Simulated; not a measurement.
# Cd2Ru2, r2SCAN: a self-consistent calculation at fixed positions

Program: an electronic-structure code (development build), plane waves with its own PAW datasets. The cell is a known structure type with other elements put in, at an estimated volume. It was generated, and needn't be a real material.

## Input

Lengths are in Å, energies in eV and positions fractional. Keys for the starting density, mixing and convergence are left out.

```yaml
crystal:
  lattice:
    - [3.97655067, 0.0, 0.0]
    - [-1.98827534, 3.44379811, 0.0]
    - [0.0, 0.0, 6.45542746]
  atoms:
    - { symbol: Cd, position: [0.3333, 0.6667, 0.0] }
    - { symbol: Cd, position: [0.6666, 0.3333, 0.5] }
    - { symbol: Ru, position: [0.3333, 0.6667, 0.375] }
    - { symbol: Ru, position: [0.6666, 0.3333, 0.875] }
kpoints:
  mp_grid: { grid: [5, 5, 3], shift: [0.0, 0.0, 0.5] }
magnetization:
  spin_polarized: false
scf:
  occupations: { method: fermi_dirac }
  lower_state_search: "off"
hamiltonian:
  pseudopotentials: { kind: paw }
  xc: r2scan
basis:
  ecutwfc: 500
```

## Result

- Free energy: -28308.8101 eV per cell, -7077.2025 eV per atom (its zero depends on the PAW datasets)
- Energy extrapolated to zero smearing: -28308.6369 eV per cell
- Valence electrons: 72
- k-points at the start of the run: 18
- Spin: not polarised

Electrons near each atom are the smooth valence density's integral over a sphere (radii in Å: Cd 1.40, Ru 1.40). The spheres may overlap, only waves up to 11 Å⁻¹ are summed, and the values aren't ionic charges.

| Atom | Electrons |
|---|---|
| Cd 1 | 19.27 |
| Cd 2 | 19.27 |
| Ru 3 | 15.21 |
| Ru 4 | 15.21 |

Long-wave Fourier components of the smooth valence density, as its integral over the cell times exp(-iG·r), in electrons:

| h k l | d, Å | Re | Im |
|---|---|---|---|
| 0 1 0 | 3.444 | -25.4 | 0.00 |
| 1 0 0 | 3.444 | -25.4 | -0.01 |
| 1 -1 0 | 3.444 | -25.4 | -0.01 |
| 0 0 2 | 3.228 | 28.1 | 20.5 |
| 0 1 1 | 3.038 | 12.0 | 11.5 |
| 0 1 -1 | 3.038 | -12.0 | 11.5 |
| 1 0 1 | 3.038 | -12.0 | -11.5 |
| 1 0 -1 | 3.038 | 12.0 | -11.5 |
| 1 -1 1 | 3.038 | 12.0 | 11.5 |
| 1 -1 -1 | 3.038 | -12.0 | 11.5 |
| 0 1 2 | 2.355 | -11.0 | -7.47 |
| 0 1 -2 | 2.355 | -11.0 | 7.47 |
| 1 0 2 | 2.355 | -11.0 | -7.48 |
| 1 0 -2 | 2.355 | -11.0 | 7.47 |

This state isn't known to be the ground state.
